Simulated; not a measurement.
# F4C4H2Li2, r2SCAN +U: a self-consistent calculation at fixed positions

Program: an electronic-structure code (development build), plane waves with its own PAW datasets. The cell is a known structure type with other elements put in, at an estimated volume. It was generated, and needn't be a real material.

## Input

Lengths are in Å, energies in eV and positions fractional. Keys for the starting density, mixing and convergence are left out.

```yaml
crystal:
  lattice:
    - [3.488883, 0.0, 0.0]
    - [1.011015, 5.05048, 0.0]
    - [0.460518, 1.729407, 7.600754]
  atoms:
    - { symbol: F, position: [0.89721, 0.81525, 0.71909] }
    - { symbol: F, position: [0.10279, 0.18475, 0.28091] }
    - { symbol: F, position: [0.59625, 0.27147, 0.64509] }
    - { symbol: F, position: [0.40375, 0.72853, 0.35491] }
    - { symbol: C, position: [0.7996, 0.06094, 0.75257] }
    - { symbol: C, position: [0.2004, 0.93906, 0.24743] }
    - { symbol: C, position: [0.9194, 0.10644, 0.93227] }
    - { symbol: C, position: [0.0806, 0.89356, 0.06773] }
    - { symbol: H, position: [0.860289, 0.321404, 0.94742] }
    - { symbol: H, position: [0.139711, 0.678596, 0.05258] }
    - { symbol: Li, position: [0.4499, 0.6788, 0.6228] }
    - { symbol: Li, position: [0.5501, 0.3212, 0.3772] }
kpoints:
  mp_grid: { grid: [5, 4, 3], shift: [0.0, 0.5, 0.5] }
magnetization:
  spin_polarized: false
scf:
  occupations: { method: fermi_dirac }
  lower_state_search: "off"
hamiltonian:
  pseudopotentials: { kind: paw }
  xc: r2scan
  hubbard:
    projectors: all-electron-ortho-atomic
    sites: [{ species: C, l: p, u_eff: 4.68 }]
basis:
  ecutwfc: 500
```

## Result

- Free energy: -4666.4465 eV per cell, -388.8705 eV per atom (its zero depends on the PAW datasets)
- Energy extrapolated to zero smearing: -4666.4081 eV per cell
- Valence electrons: 52
- k-points at the start of the run: 30
- Spin: not polarised

Electrons near each atom are the smooth valence density's integral over a sphere (radii in Å: F 0.96, C 1.06, H 0.66, Li 1.40). The spheres may overlap, only waves up to 11 Å⁻¹ are summed, and the values aren't ionic charges.

| Atom | Electrons |
|---|---|
| F 1 | 6.93 |
| F 2 | 6.93 |
| F 3 | 6.95 |
| F 4 | 6.95 |
| C 5 | 5.26 |
| C 6 | 5.26 |
| C 7 | 4.41 |
| C 8 | 4.41 |
| H 9 | 0.84 |
| H 10 | 0.84 |
| Li 11 | 2.83 |
| Li 12 | 2.83 |

Eigenvalues of the Hubbard occupation matrices (for one spin):

- C 5 2p: 0.26 0.38 0.85
- C 6 2p: 0.26 0.38 0.85
- C 7 2p: 0.50 0.55 0.58
- C 8 2p: 0.50 0.55 0.58

Long-wave Fourier components of the smooth valence density, as its integral over the cell times exp(-iG·r), in electrons:

| h k l | d, Å | Re | Im |
|---|---|---|---|
| 0 0 1 | 7.601 | -5.78 | 0.00 |
| 0 1 0 | 4.925 | 12.0 | 0.00 |
| 0 1 1 | 4.628 | 6.02 | 0.00 |
| 0 0 2 | 3.800 | -14.4 | 0.00 |
| 0 1 -1 | 3.769 | 4.83 | 0.00 |
| 1 0 0 | 3.421 | 3.18 | 0.00 |
| 0 1 2 | 3.395 | -6.49 | 0.00 |
| 1 0 1 | 3.137 | -5.18 | 0.00 |
| 1 0 -1 | 3.102 | 26.7 | 0.00 |
| 1 1 0 | 3.095 | 15.4 | 0.00 |
| 1 1 1 | 3.033 | -18.4 | 0.00 |
| 0 1 -2 | 2.730 | -4.99 | 0.00 |
| 1 1 -1 | 2.725 | 14.5 | 0.00 |
| 1 1 2 | 2.603 | 10.4 | 0.00 |

This state isn't known to be the ground state.
